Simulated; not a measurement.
# Y2Ga8Ti4, PBEsol +U: a self-consistent calculation at fixed positions

Program: an electronic-structure code (development build), plane waves with its own PAW datasets. The cell is a slab in vacuum. It was generated, and needn't be a real material.

## Input

Lengths are in Å, energies in eV and positions fractional. Keys for the starting density, mixing and convergence are left out.

```yaml
crystal:
  lattice:
    - [5.489503, 0.0, 0.0]
    - [-1.368403, -5.400555, 0.0]
    - [0.0, 0.0, 18.883762]
  atoms:
    - { symbol: "Y", position: [0.603168, 0.379494, 0.194981] }
    - { symbol: "Y", position: [0.264154, 0.779417, 0.440125] }
    - { symbol: Ga, position: [0.564685, 0.031257, 0.02497] }
    - { symbol: Ga, position: [0.049757, 0.447636, 0.282651] }
    - { symbol: Ga, position: [0.949278, 0.493227, 0.035913] }
    - { symbol: Ga, position: [0.483249, 0.899937, 0.258684] }
    - { symbol: Ga, position: [0.189071, 0.27447, 0.12565] }
    - { symbol: Ga, position: [0.733518, 0.678744, 0.358408] }
    - { symbol: Ga, position: [0.785553, 0.812633, 0.132781] }
    - { symbol: Ga, position: [0.307086, 0.227391, 0.353247] }
    - { symbol: Ti, position: [0.260537, 0.709118, 0.14016] }
    - { symbol: Ti, position: [0.812472, 0.130577, 0.370464] }
    - { symbol: Ti, position: [0.415674, 0.549332, 0.022413] }
    - { symbol: Ti, position: [0.015027, 0.986551, 0.2516] }
kpoints:
  mp_grid: { grid: [4, 4, 1], shift: [0.5, 0.5, 0.0] }
magnetization:
  spin_polarized: false
scf:
  occupations: { method: fermi_dirac }
  lower_state_search: "off"
hamiltonian:
  pseudopotentials: { kind: paw }
  xc: pbesol
  hubbard: { projectors: atomic, sites: [{ species: Ti, l: d, u_eff: 5.81 }] }
basis:
  ecutwfc: 420
```

## Result

- Free energy: -47405.5562 eV per cell, -3386.1112 eV per atom (its zero depends on the PAW datasets)
- Energy extrapolated to zero smearing: -47405.4308 eV per cell
- Valence electrons: 174
- k-points at the start of the run: 8
- Spin: not polarised

Electrons near each atom are the smooth valence density's integral over a sphere (radii in Å: Y 1.40, Ga 1.40, Ti 1.40). The spheres may overlap, only waves up to 11 Å⁻¹ are summed, and the values aren't ionic charges.

| Atom | Electrons |
|---|---|
| Y 1 | 9.03 |
| Y 2 | 8.73 |
| Ga 3 | 11.80 |
| Ga 4 | 12.21 |
| Ga 5 | 12.01 |
| Ga 6 | 12.12 |
| Ga 7 | 12.31 |
| Ga 8 | 12.05 |
| Ga 9 | 12.15 |
| Ga 10 | 12.14 |
| Ti 11 | 10.97 |
| Ti 12 | 10.85 |
| Ti 13 | 10.87 |
| Ti 14 | 10.91 |

Eigenvalues of the Hubbard occupation matrices (for one spin):

- Ti 11 3d: 0.13 0.17 0.32 0.59 0.71
- Ti 12 3d: 0.10 0.15 0.17 0.56 0.82
- Ti 13 3d: 0.06 0.10 0.12 0.68 0.78
- Ti 14 3d: 0.13 0.22 0.27 0.55 0.74

Long-wave Fourier components of the smooth valence density, as its integral over the cell times exp(-iG·r), in electrons:

| h k l | d, Å | Re | Im |
|---|---|---|---|
| 0 0 1 | 18.884 | 28.5 | -114 |
| 0 0 2 | 9.442 | -11.8 | -5.81 |
| 0 0 3 | 6.295 | 29.3 | -25.7 |
| 0 1 0 | 5.401 | -2.25 | 7.07 |
| 1 0 0 | 5.321 | -1.34 | -5.13 |
| 0 1 1 | 5.192 | -11.1 | -1.62 |
| 0 1 -1 | 5.192 | -16.1 | 5.84 |
| 1 0 1 | 5.122 | -9.61 | -5.72 |
| 1 0 -1 | 5.122 | -3.43 | 4.81 |
| 0 0 4 | 4.721 | -6.41 | -21.0 |
| 0 1 2 | 4.688 | -3.49 | 13.4 |
| 0 1 -2 | 4.688 | -19.6 | -4.47 |
| 1 0 2 | 4.636 | -18.2 | 0.10 |
| 1 0 -2 | 4.636 | -3.83 | -0.77 |

This state isn't known to be the ground state.
